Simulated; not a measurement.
# Cs4Si2P4, a composed functional: a self-consistent calculation at fixed positions

Program: an electronic-structure code (development build), plane waves with its own PAW datasets. The cell is strained, with displaced atoms. It was generated, and needn't be a real material.

## Input

Lengths are in Å, energies in eV and positions fractional. Keys for the starting density, mixing and convergence are left out.

```yaml
crystal:
  lattice:
    - [0.020681, -0.028795, 6.248921]
    - [7.073207, -3.797808, 3.165376]
    - [7.012376, 3.721796, -3.118224]
  atoms:
    - { symbol: Cs, position: [0.345636, 0.99806, 0.696107] }
    - { symbol: Cs, position: [0.688907, 0.964794, 0.335601] }
    - { symbol: Cs, position: [0.140698, 0.696825, 0.995489] }
    - { symbol: Cs, position: [0.830604, 0.316252, 0.979013] }
    - { symbol: Si, position: [0.271683, 0.488633, 0.524756] }
    - { symbol: Si, position: [0.753053, 0.49279, 0.50717] }
    - { symbol: P, position: [0.335538, 0.752402, 0.429297] }
    - { symbol: P, position: [0.672303, 0.272523, 0.567829] }
    - { symbol: P, position: [0.190281, 0.430778, 0.753202] }
    - { symbol: P, position: [0.863552, 0.543987, 0.264062] }
kpoints:
  mp_grid: { grid: [4, 3, 3], shift: [0.0, 0.5, 0.0] }
magnetization:
  spin_polarized: false
scf:
  occupations: { method: fermi_dirac }
  lower_state_search: "off"
hamiltonian:
  pseudopotentials: { kind: paw }
  xc: { exchange: { pbe: 0.18, rpw86: 0.82 }, correlation: pbe }
basis:
  ecutwfc: 420
```

## Result

- Free energy: -27224.1297 eV per cell, -2722.4130 eV per atom (its zero depends on the PAW datasets)
- Energy extrapolated to zero smearing: -27224.1292 eV per cell
- Valence electrons: 64
- k-points at the start of the run: 19
- Spin: not polarised

Electrons near each atom are the smooth valence density's integral over a sphere (radii in Å: Cs 1.40, Si 1.40, P 1.39). The spheres may overlap, only waves up to 11 Å⁻¹ are summed, and the values aren't ionic charges.

| Atom | Electrons |
|---|---|
| Cs 1 | 6.68 |
| Cs 2 | 6.68 |
| Cs 3 | 6.68 |
| Cs 4 | 6.70 |
| Si 5 | 3.67 |
| Si 6 | 3.65 |
| P 7 | 4.52 |
| P 8 | 4.77 |
| P 9 | 4.65 |
| P 10 | 4.48 |

Long-wave Fourier components of the smooth valence density, as its integral over the cell times exp(-iG·r), in electrons:

| h k l | d, Å | Re | Im |
|---|---|---|---|
| 0 1 1 | 7.042 | 4.58 | -0.75 |
| 0 1 0 | 6.643 | -5.97 | 0.87 |
| 0 0 1 | 6.584 | -6.07 | 2.19 |
| 1 1 0 | 5.726 | 1.20 | 0.07 |
| 1 0 -1 | 5.698 | -0.36 | 0.76 |
| 1 1 -1 | 4.820 | 0.32 | -0.46 |
| 1 0 0 | 4.777 | 0.88 | 0.63 |
| 1 2 0 | 4.000 | -7.22 | -1.33 |
| 0 2 1 | 3.997 | -11.8 | -1.45 |
| 0 1 2 | 3.959 | -11.8 | 0.89 |
| 1 -1 -1 | 3.956 | -6.16 | -0.66 |
| 1 0 -2 | 3.956 | 6.50 | 0.87 |
| 1 1 1 | 3.950 | 4.78 | 1.01 |
| 1 2 1 | 3.765 | 2.15 | -0.65 |

This state isn't known to be the ground state.
